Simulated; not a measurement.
# Ir2O6Pb2, r2SCAN: a self-consistent calculation at fixed positions

Program: an electronic-structure code (development build), plane waves with its own PAW datasets. The cell is a known structure type with other elements put in, at an estimated volume. It was generated, and needn't be a real material.

## Input

Lengths are in Å, energies in eV and positions fractional. Keys for the starting density, mixing and convergence are left out.

```yaml
crystal:
  lattice:
    - [0.0, 3.92610744, 3.92610744]
    - [3.92610744, 0.0, 3.92610744]
    - [3.92610744, 3.92610744, 0.0]
  atoms:
    - { symbol: Ir, position: [0.0, 0.0, 0.0], spin: 1.0 }
    - { symbol: Ir, position: [0.5, 0.5, 0.5], spin: 1.0 }
    - { symbol: O, position: [0.75, 0.25, 0.25] }
    - { symbol: O, position: [0.25, 0.75, 0.75] }
    - { symbol: O, position: [0.25, 0.75, 0.25] }
    - { symbol: O, position: [0.75, 0.25, 0.75] }
    - { symbol: O, position: [0.25, 0.25, 0.75] }
    - { symbol: O, position: [0.75, 0.75, 0.25] }
    - { symbol: Pb, position: [0.25, 0.25, 0.25] }
    - { symbol: Pb, position: [0.75, 0.75, 0.75] }
kpoints:
  mp_grid: { grid: [4, 4, 4], shift: [0.0, 0.0, 0.0] }
magnetization:
  spin_polarized: true
scf:
  occupations: { method: fermi_dirac }
hamiltonian:
  pseudopotentials: { kind: paw }
  xc: r2scan
basis:
  ecutwfc: 500
```

## Result

- Free energy: -51143.0239 eV per cell, -5114.3024 eV per atom (its zero depends on the PAW datasets)
- Energy extrapolated to zero smearing: -51142.9361 eV per cell
- Valence electrons: 98
- k-points at the start of the run: 8
- Spin: collinear, with every site's spin moment under 0.01 μB

Electrons near each atom are the smooth valence density's integral over a sphere (radii in Å: Ir 1.40, O 0.95, Pb 1.40). The spheres may overlap, only waves up to 11 Å⁻¹ are summed, and the values aren't ionic charges.

| Atom | Electrons |
|---|---|
| Ir 1 | 16.70 |
| Ir 2 | 16.70 |
| O 3 | 5.78 |
| O 4 | 5.78 |
| O 5 | 5.78 |
| O 6 | 5.78 |
| O 7 | 5.78 |
| O 8 | 5.78 |
| Pb 9 | 11.77 |
| Pb 10 | 11.77 |

Long-wave Fourier components of the smooth valence density, as its integral over the cell times exp(-iG·r), in electrons:

| h k l | d, Å | Re | Im |
|---|---|---|---|
| 0 1 1 | 3.926 | 15.6 | 0.00 |
| 1 0 1 | 3.926 | 15.6 | 0.00 |
| 1 1 0 | 3.926 | 15.6 | 0.00 |
| 0 1 -1 | 2.776 | 23.3 | 0.00 |
| 1 0 -1 | 2.776 | 23.3 | 0.00 |
| 1 1 2 | 2.776 | 23.3 | 0.00 |
| 1 2 1 | 2.776 | 23.3 | 0.00 |
| 1 -1 0 | 2.776 | 23.3 | 0.00 |
| 2 1 1 | 2.776 | 23.3 | 0.00 |
| 0 0 2 | 2.267 | -17.7 | 0.00 |
| 0 2 0 | 2.267 | -17.7 | 0.00 |
| 2 0 0 | 2.267 | -17.7 | 0.00 |
| 2 2 2 | 2.267 | -17.7 | 0.00 |
| 0 2 2 | 1.963 | 37.0 | 0.00 |

This state isn't known to be the ground state.
